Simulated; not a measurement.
# O3CrCa, B3LYP5: a self-consistent calculation at fixed positions

Program: an electronic-structure code (development build), plane waves with its own PAW datasets. The cell is a known structure type with other elements put in, at an estimated volume. It was generated, and needn't be a real material.

## Input

Lengths are in Å, energies in eV and positions fractional. Keys for the starting density, mixing and convergence are left out.

```yaml
crystal:
  lattice:
    - [3.874388, 0.0, 0.0]
    - [0.0, 3.874388, 0.0]
    - [0.0, 0.0, 3.874388]
  atoms:
    - { symbol: O, position: [0.5, 0.5, 0.0], spin: 0.0 }
    - { symbol: O, position: [0.0, 0.5, 0.5], spin: 0.0 }
    - { symbol: O, position: [0.5, 0.0, 0.5], spin: 0.0 }
    - { symbol: Cr, position: [0.5, 0.5, 0.5], spin: 3.0 }
    - { symbol: Ca, position: [0.0, 0.0, 0.0], spin: 0.0 }
kpoints:
  mp_grid: { grid: [5, 5, 5], shift: [0, 0, 0] }
magnetization:
  spin_polarized: true
scf:
  occupations: { method: fermi_dirac, width: 0.0156 }
hamiltonian:
  pseudopotentials: { kind: paw }
  xc: b3lyp5
basis:
  ecutwfc: 420
```

## Result

- Free energy: -6911.7384 eV per cell, -1382.3477 eV per atom (its zero depends on the PAW datasets)
- Energy extrapolated to zero smearing: -6911.7384 eV per cell
- Valence electrons: 42
- k-points at the start of the run: 10
- Spin: collinear
- Total spin moment of the cell: about 2.0 μB

Electrons near each atom are the smooth valence density's integral over a sphere (radii in Å: O 0.95, Cr 1.40, Ca 1.40). The spheres may overlap, only waves up to 11 Å⁻¹ are summed, and the values aren't ionic charges. The spin moments are the program's own, from other spheres that don't overlap.

| Atom | Electrons | Spin moment, μB |
|---|---|---|
| O 1 | 5.73 | 0.01 |
| O 2 | 5.73 | 0.01 |
| O 3 | 5.73 | 0.01 |
| Cr 4 | 14.29 | 1.69 |
| Ca 5 | 8.29 | 0.00 |

Long-wave Fourier components of the smooth valence density, as the integral over the cell of the density times exp(-iG·r), in electrons:

| h k l | d, Å | Re | Im |
|---|---|---|---|
| 0 0 1 | 3.874 | -8.95 | 0.00 |
| 0 1 0 | 3.874 | -8.95 | 0.00 |
| 1 0 0 | 3.874 | -8.95 | 0.00 |
| 0 1 1 | 2.740 | 9.50 | 0.00 |
| 0 1 -1 | 2.740 | 9.41 | 0.00 |
| 1 0 1 | 2.740 | 9.41 | 0.00 |
| 1 0 -1 | 2.740 | 9.50 | 0.00 |
| 1 1 0 | 2.740 | 9.41 | 0.00 |
| 1 -1 0 | 2.740 | 9.50 | 0.00 |
| 1 1 1 | 2.237 | 7.41 | 0.00 |
| 1 1 -1 | 2.237 | 7.41 | 0.00 |
| 1 -1 1 | 2.237 | 7.41 | 0.00 |
| 1 -1 -1 | 2.237 | 7.39 | 0.00 |
| 0 0 2 | 1.937 | 18.4 | 0.00 |

This state isn't known to be the ground state. A hybrid can settle in a wrong state on a partly filled d or f shell, so these values are doubtful.
